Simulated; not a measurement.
# RuSb, r2SCAN: a self-consistent calculation at fixed positions

Program: an electronic-structure code (development build), plane waves with its own PAW datasets. The cell is a known structure type with other elements put in, at an estimated volume. It was generated, and needn't be a real material.

## Input

Lengths are in Å, energies in eV and positions fractional. Keys for the starting density, mixing and convergence are left out.

```yaml
crystal:
  lattice:
    - [3.50709965, 0.0, 0.0]
    - [-1.75355033, 3.03724235, 0.0]
    - [0.0, 0.0, 3.41874849]
  atoms:
    - { symbol: Ru, position: [0.0, 0.0, 0.0] }
    - { symbol: Sb, position: [0.66667, 0.33333, 0.5] }
kpoints:
  mp_grid: { grid: [6, 6, 5], shift: [0.0, 0.0, 0.5] }
magnetization:
  spin_polarized: false
scf:
  occupations: { method: fermi_dirac }
  lower_state_search: "off"
hamiltonian:
  pseudopotentials: { kind: paw }
  xc: r2scan
basis:
  ecutwfc: 500
```

## Result

- Free energy: -12389.4135 eV per cell, -6194.7067 eV per atom (its zero depends on the PAW datasets)
- Energy extrapolated to zero smearing: -12389.3784 eV per cell
- Valence electrons: 31
- k-points at the start of the run: 21
- Spin: not polarised

Electrons near each atom are the smooth valence density's integral over a sphere (radii in Å: Ru 1.40, Sb 1.40). The spheres may overlap, only waves up to 11 Å⁻¹ are summed, and the values aren't ionic charges.

| Atom | Electrons |
|---|---|
| Ru 1 | 15.35 |
| Sb 2 | 13.39 |

Long-wave Fourier components of the smooth valence density, as its integral over the cell times exp(-iG·r), in electrons:

| h k l | d, Å | Re | Im |
|---|---|---|---|
| 0 0 1 | 3.419 | 1.09 | 0.00 |
| 1 0 0 | 3.037 | 5.35 | 7.75 |
| 0 1 0 | 3.037 | 5.35 | -7.75 |
| 1 -1 0 | 3.037 | 5.35 | -7.75 |
| 1 0 1 | 2.271 | 10.4 | -5.88 |
| 1 0 -1 | 2.271 | 10.4 | -5.88 |
| 0 1 1 | 2.271 | 10.4 | 5.88 |
| 0 1 -1 | 2.271 | 10.4 | 5.88 |
| 1 -1 1 | 2.271 | 10.4 | 5.88 |
| 1 -1 -1 | 2.271 | 10.4 | 5.88 |
| 1 1 0 | 1.754 | 9.49 | 0.00 |
| 2 -1 0 | 1.754 | 9.49 | 0.00 |
| 1 -2 0 | 1.754 | 9.49 | 0.00 |
| 0 0 2 | 1.709 | 9.04 | 0.00 |

This state isn't known to be the ground state.
